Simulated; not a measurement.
# TaSe3, BLYP: a self-consistent calculation at fixed positions

Program: an electronic-structure code (development build), plane waves with its own PAW datasets. The system is an isolated atom, molecule or cluster in a periodic box.

## Input

Lengths are in Å, energies in eV and positions fractional. Keys for the starting density, mixing and convergence are left out.

```yaml
crystal:
  lattice:
    - [12.925947, 0.0, 0.0]
    - [0.0, 13.658354, 0.0]
    - [0.0, 0.0, 14.009607]
  atoms:
    - { symbol: Ta, position: [0.426600301, 0.559611421, 0.439525676] }
    - { symbol: Se, position: [0.408777992, 0.386857931, 0.377158522] }
    - { symbol: Se, position: [0.591222008, 0.613142069, 0.394465407] }
    - { symbol: Se, position: [0.434784781, 0.534570673, 0.622841478] }
kpoints:
  mp_grid: { grid: [1, 1, 1], shift: [0.0, 0.0, 0.0] }
magnetization:
  spin_polarized: false
scf:
  occupations: { method: fermi_dirac }
  lower_state_search: "off"
hamiltonian:
  pseudopotentials: { kind: paw }
  xc: blyp
total_charge: 1
basis:
  ecutwfc: 420
```

## Result

- Free energy: -26389.9760 eV per cell, -6597.4940 eV per atom (its zero depends on the PAW datasets)
- Energy extrapolated to zero smearing: -26389.8542 eV per cell
- Valence electrons: 60
- k-points at the start of the run: 1
- Spin: not polarised

Electrons near each atom are the smooth valence density's integral over a sphere (radii in Å: Ta 1.40, Se 1.40). The spheres may overlap, only waves up to 11 Å⁻¹ are summed, and the values aren't ionic charges.

| Atom | Electrons |
|---|---|
| Ta 1 | 11.01 |
| Se 2 | 14.67 |
| Se 3 | 14.85 |
| Se 4 | 14.62 |

Long-wave Fourier components of the smooth valence density, as its integral over the cell times exp(-iG·r), in electrons:

| h k l | d, Å | Re | Im |
|---|---|---|---|
| 0 0 1 | 14.010 | -45.7 | -14.0 |
| 0 1 0 | 13.658 | -49.9 | 7.63 |
| 1 0 0 | 12.926 | -51.0 | -11.4 |
| 0 1 1 | 9.780 | 36.5 | 1.88 |
| 0 1 -1 | 9.780 | 39.7 | -15.7 |
| 1 0 1 | 9.500 | 40.6 | 19.3 |
| 1 0 -1 | 9.500 | 37.2 | -2.47 |
| 1 1 0 | 9.388 | 35.0 | 3.83 |
| 1 -1 0 | 9.388 | 50.2 | 17.4 |
| 1 1 1 | 7.799 | -27.7 | -1.37 |
| 1 1 -1 | 7.799 | -26.7 | -2.38 |
| 1 -1 1 | 7.799 | -41.1 | -27.8 |
| 1 -1 -1 | 7.799 | -34.7 | -0.21 |
| 0 0 2 | 7.005 | 12.4 | 21.6 |

This state isn't known to be the ground state.
